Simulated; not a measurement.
# Sn2O8K6, PBE: a self-consistent calculation at fixed positions

Program: an electronic-structure code (development build), plane waves with its own PAW datasets. The cell is a known structure type with other elements put in, at an estimated volume. It was generated, and needn't be a real material.

## Input

Lengths are in Å, energies in eV and positions fractional. Keys for the starting density, mixing and convergence are left out.

```yaml
crystal:
  lattice:
    - [5.81837, 0.0, 0.0]
    - [0.0, 6.617491, 0.0]
    - [-1.805681, 0.0, 5.129221]
  atoms:
    - { symbol: Sn, position: [0.5, 0.86977, 0.25] }
    - { symbol: Sn, position: [0.5, 0.13023, 0.75] }
    - { symbol: O, position: [0.2733, 0.3322, 0.5407] }
    - { symbol: O, position: [0.7267, 0.3322, 0.9593] }
    - { symbol: O, position: [0.7267, 0.6678, 0.4593] }
    - { symbol: O, position: [0.2733, 0.6678, 0.0407] }
    - { symbol: O, position: [0.3045, 0.0986, 0.0005] }
    - { symbol: O, position: [0.6955, 0.0986, 0.4995] }
    - { symbol: O, position: [0.6955, 0.9014, 0.9995] }
    - { symbol: O, position: [0.3045, 0.9014, 0.5005] }
    - { symbol: K, position: [0.5, 0.3832, 0.25] }
    - { symbol: K, position: [0.5, 0.6168, 0.75] }
    - { symbol: K, position: [0.0, 0.1253, 0.25] }
    - { symbol: K, position: [0.0, 0.8747, 0.75] }
    - { symbol: K, position: [0.0, 0.6099, 0.25] }
    - { symbol: K, position: [0.0, 0.3901, 0.75] }
kpoints:
  mp_grid: { grid: [4, 3, 4], shift: [0.0, 0.5, 0.0] }
magnetization:
  spin_polarized: false
scf:
  occupations: { method: fermi_dirac }
  lower_state_search: "off"
hamiltonian:
  pseudopotentials: { kind: paw }
  xc: pbe
basis:
  ecutwfc: 420
```

## Result

- Free energy: -25809.5432 eV per cell, -1613.0965 eV per atom (its zero depends on the PAW datasets)
- Energy extrapolated to zero smearing: -25809.3313 eV per cell
- Valence electrons: 130
- k-points at the start of the run: 20
- Spin: not polarised

Electrons near each atom are the smooth valence density's integral over a sphere (radii in Å: Sn 1.40, O 0.95, K 1.40). The spheres may overlap, only waves up to 11 Å⁻¹ are summed, and the values aren't ionic charges.

| Atom | Electrons |
|---|---|
| Sn 1 | 13.08 |
| Sn 2 | 13.08 |
| O 3 | 5.74 |
| O 4 | 5.74 |
| O 5 | 5.74 |
| O 6 | 5.74 |
| O 7 | 5.74 |
| O 8 | 5.74 |
| O 9 | 5.74 |
| O 10 | 5.74 |
| K 11 | 8.25 |
| K 12 | 8.25 |
| K 13 | 8.23 |
| K 14 | 8.23 |
| K 15 | 8.13 |
| K 16 | 8.13 |

Long-wave Fourier components of the smooth valence density, as its integral over the cell times exp(-iG·r), in electrons:

| h k l | d, Å | Re | Im |
|---|---|---|---|
| 0 1 0 | 6.617 | 11.4 | 0.00 |
| 1 0 0 | 5.488 | -19.1 | 0.00 |
| 1 1 0 | 4.224 | -9.20 | 0.00 |
| 1 -1 0 | 4.224 | -9.20 | 0.00 |
| 0 1 1 | 4.054 | 9.56 | 0.00 |
| 0 1 -1 | 4.054 | -9.56 | 0.00 |
| 1 1 -1 | 3.768 | 13.2 | 0.00 |
| 1 -1 -1 | 3.768 | -13.2 | 0.00 |
| 0 2 0 | 3.309 | -1.60 | 0.00 |
| 1 1 1 | 2.916 | -0.93 | 0.00 |
| 1 -1 1 | 2.916 | 0.93 | 0.00 |
| 1 2 0 | 2.834 | 1.19 | 0.00 |
| 1 -2 0 | 2.834 | 1.19 | 0.00 |
| 0 2 1 | 2.780 | 1.92 | 0.00 |

This state isn't known to be the ground state.
